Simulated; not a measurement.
# BiB2NaF6, a composed functional: a self-consistent calculation at fixed positions

Program: an electronic-structure code (development build), plane waves with its own PAW datasets. The cell is a known structure type with other elements put in, at an estimated volume. It was generated, and needn't be a real material.

## Input

Lengths are in Å, energies in eV and positions fractional. Keys for the starting density, mixing and convergence are left out.

```yaml
crystal:
  lattice:
    - [0.0, 3.84465, 3.84465]
    - [3.84465, 0.0, 3.84465]
    - [3.84465, 3.84465, 0.0]
  atoms:
    - { symbol: Bi, position: [0.0, 0.0, 0.0] }
    - { symbol: B, position: [0.25, 0.25, 0.25] }
    - { symbol: B, position: [0.75, 0.75, 0.75] }
    - { symbol: Na, position: [0.5, 0.5, 0.5] }
    - { symbol: F, position: [0.76, 0.24, 0.24] }
    - { symbol: F, position: [0.24, 0.76, 0.24] }
    - { symbol: F, position: [0.24, 0.76, 0.76] }
    - { symbol: F, position: [0.76, 0.24, 0.76] }
    - { symbol: F, position: [0.24, 0.24, 0.76] }
    - { symbol: F, position: [0.76, 0.76, 0.24] }
kpoints:
  mp_grid: { grid: [4, 4, 4], shift: [0.0, 0.0, 0.0] }
magnetization:
  spin_polarized: false
scf:
  occupations: { method: fermi_dirac }
  lower_state_search: "off"
hamiltonian:
  pseudopotentials: { kind: paw }
  xc: { exchange: { rpw86: 0.36, pbe: 0.64 }, correlation: lyp }
basis:
  ecutwfc: 420
```

## Result

- Free energy: -19070.4174 eV per cell, -1907.0417 eV per atom (its zero depends on the PAW datasets)
- Energy extrapolated to zero smearing: -19070.3488 eV per cell
- Valence electrons: 72
- k-points at the start of the run: 8
- Spin: not polarised

Electrons near each atom are the smooth valence density's integral over a sphere (radii in Å: Bi 1.40, B 1.15, Na 1.40, F 0.96). The spheres may overlap, only waves up to 11 Å⁻¹ are summed, and the values aren't ionic charges.

| Atom | Electrons |
|---|---|
| Bi 1 | 14.83 |
| B 2 | 1.98 |
| B 3 | 1.98 |
| Na 4 | 9.40 |
| F 5 | 6.85 |
| F 6 | 6.85 |
| F 7 | 6.85 |
| F 8 | 6.85 |
| F 9 | 6.85 |
| F 10 | 6.85 |

Long-wave Fourier components of the smooth valence density, as its integral over the cell times exp(-iG·r), in electrons:

| h k l | d, Å | Re | Im |
|---|---|---|---|
| 0 0 1 | 4.439 | 5.24 | 0.00 |
| 0 1 0 | 4.439 | 5.24 | 0.00 |
| 1 0 0 | 4.439 | 5.24 | 0.00 |
| 1 1 1 | 4.439 | 5.24 | 0.00 |
| 0 1 1 | 3.845 | 25.7 | 0.00 |
| 1 0 1 | 3.845 | 25.7 | 0.00 |
| 1 1 0 | 3.845 | 25.7 | 0.00 |
| 0 1 -1 | 2.719 | 5.16 | 0.00 |
| 1 0 -1 | 2.719 | 5.16 | 0.00 |
| 1 1 2 | 2.719 | 5.16 | 0.00 |
| 1 2 1 | 2.719 | 5.16 | 0.00 |
| 1 -1 0 | 2.719 | 5.16 | 0.00 |
| 2 1 1 | 2.719 | 5.16 | 0.00 |
| 0 1 2 | 2.318 | -0.71 | 0.00 |

This state isn't known to be the ground state.
